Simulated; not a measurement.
# Si2PrRu3, a composed functional: a self-consistent calculation at fixed positions

Program: an electronic-structure code (development build), plane waves with its own PAW datasets. The cell is a known structure type with other elements put in, at an estimated volume. It was generated, and needn't be a real material.

## Input

Lengths are in Å, energies in eV and positions fractional. Keys for the starting density, mixing and convergence are left out.

```yaml
crystal:
  lattice:
    - [2.9694442, 5.14322532, 0.0]
    - [-2.9694442, 5.14322532, 0.0]
    - [0.0, 0.0, 3.23675906]
  atoms:
    - { symbol: Si, position: [0.3333, 0.3334, 0.0] }
    - { symbol: Si, position: [0.6666, 0.6667, 0.0] }
    - { symbol: Pr, position: [0.0, 0.0, 0.0] }
    - { symbol: Ru, position: [0.5, 0.5, 0.5] }
    - { symbol: Ru, position: [0.5, 0.0, 0.5] }
    - { symbol: Ru, position: [0.0, 0.5, 0.5] }
kpoints:
  mp_grid: { grid: [2, 2, 4], shift: [0, 0, 0] }
magnetization:
  spin_polarized: false
scf:
  occupations: { method: fermi_dirac, width: 0.129 }
hamiltonian:
  pseudopotentials: { kind: paw }
  xc:
    exchange: pbe
    correlation: pbe
    exx: { coeff: 0.178, omega: 0.115 }
basis:
  ecutwfc: 420
```

## Result

The hybrid ran on the mesh above. Its free energy and density were then corrected to a 4×4×6 mesh, by adding the change that a PBE run showed between the two meshes.

- Free energy: -25851.7401 eV per cell, -4308.6233 eV per atom (its zero depends on the PAW datasets)
- Valence electrons: 69
- Spin: not polarised

Electrons near each atom are the smooth valence density's integral over a sphere (radii in Å: Si 1.40, Pr 1.40, Ru 1.40). The spheres may overlap, only waves up to 11 Å⁻¹ are summed, and the values aren't ionic charges.

| Atom | Electrons |
|---|---|
| Si 1 | 4.27 |
| Si 2 | 4.27 |
| Pr 3 | 10.34 |
| Ru 4 | 15.47 |
| Ru 5 | 15.47 |
| Ru 6 | 15.47 |

Long-wave Fourier components of the smooth valence density, as the integral over the cell of the density times exp(-iG·r), in electrons:

| h k l | d, Å | Re | Im |
|---|---|---|---|
| 0 1 0 | 5.143 | -6.58 | 0.00 |
| 1 0 0 | 5.143 | -6.58 | 0.00 |
| 1 1 0 | 5.143 | -6.58 | 0.00 |
| 0 0 1 | 3.237 | -22.3 | 0.00 |
| 1 -1 0 | 2.969 | -2.24 | 0.00 |
| 1 2 0 | 2.969 | -2.24 | 0.00 |
| 2 1 0 | 2.969 | -2.24 | 0.00 |
| 0 1 1 | 2.739 | 12.9 | 0.00 |
| 0 1 -1 | 2.739 | 12.9 | 0.00 |
| 1 0 1 | 2.739 | 12.9 | 0.00 |
| 1 0 -1 | 2.739 | 12.9 | 0.00 |
| 1 1 1 | 2.739 | 12.9 | 0.00 |
| 1 1 -1 | 2.739 | 12.9 | 0.00 |
| 0 2 0 | 2.572 | 28.2 | 0.00 |

A later search on this cell and these settings reached a state 52 meV per atom lower, so the state above isn't the ground state. Spin polarisation was switched off, and a magnetic state may lie much lower.
